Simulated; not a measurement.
# YRbSe2, PBE: a self-consistent calculation at fixed positions

Program: an electronic-structure code (development build), plane waves with its own PAW datasets. The cell is a known structure type with other elements put in, then strained and with its atoms displaced. It was generated, and needn't be a real material.

## Input

Lengths are in Å, energies in eV and positions fractional. Keys for the starting density, mixing and convergence are left out.

```yaml
crystal:
  lattice:
    - [4.144655, 0.087002, 0.104187]
    - [-1.996982, 3.59983, -0.067939]
    - [-1.851201, 1.13652, 7.708645]
  atoms:
    - { symbol: "Y", position: [0.475346, 0.496827, 0.441022] }
    - { symbol: Rb, position: [0.022196, 0.026609, 0.981167] }
    - { symbol: Se, position: [0.284219, 0.81769, 0.712297] }
    - { symbol: Se, position: [0.790981, 0.26672, 0.293183] }
kpoints:
  mp_grid: { grid: [5, 5, 3], shift: [0.5, 0.0, 0.5] }
magnetization:
  spin_polarized: false
scf:
  occupations: { method: fermi_dirac, width: 0.0167 }
  lower_state_search: "off"
hamiltonian:
  pseudopotentials: { kind: paw }
  xc: pbe
basis:
  ecutwfc: 420
```

## Result

- Free energy: -18059.9080 eV per cell, -4514.9770 eV per atom (its zero depends on the PAW datasets)
- Energy extrapolated to zero smearing: -18059.9080 eV per cell
- Valence electrons: 52
- k-points at the start of the run: 38
- Spin: not polarised

Electrons near each atom are the smooth valence density's integral over a sphere (radii in Å: Y 1.40, Rb 1.40, Se 1.40). The spheres may overlap, only waves up to 11 Å⁻¹ are summed, and the values aren't ionic charges.

| Atom | Electrons |
|---|---|
| Y 1 | 8.91 |
| Rb 2 | 7.52 |
| Se 3 | 15.00 |
| Se 4 | 15.30 |

Long-wave Fourier components of the smooth valence density, as its integral over the cell times exp(-iG·r), in electrons:

| h k l | d, Å | Re | Im |
|---|---|---|---|
| 0 0 1 | 7.758 | -8.75 | -2.23 |
| 0 0 2 | 3.879 | -11.9 | 6.50 |
| 1 0 0 | 3.642 | -0.59 | -1.79 |
| 0 1 0 | 3.603 | 2.55 | -2.05 |
| 1 -1 -1 | 3.470 | 0.83 | 1.02 |
| 0 1 1 | 3.465 | -12.3 | 8.71 |
| 1 0 -1 | 3.456 | -12.0 | 2.53 |
| 1 -1 0 | 3.428 | -12.5 | 0.24 |
| 1 0 1 | 3.158 | 30.3 | -2.83 |
| 0 1 -1 | 3.101 | 29.2 | -8.09 |
| 1 -1 -2 | 2.958 | 28.7 | -2.40 |
| 1 -1 1 | 2.883 | 8.53 | -1.73 |
| 0 1 2 | 2.853 | 7.25 | -5.30 |
| 1 0 -2 | 2.825 | 9.14 | -0.71 |

This state isn't known to be the ground state.
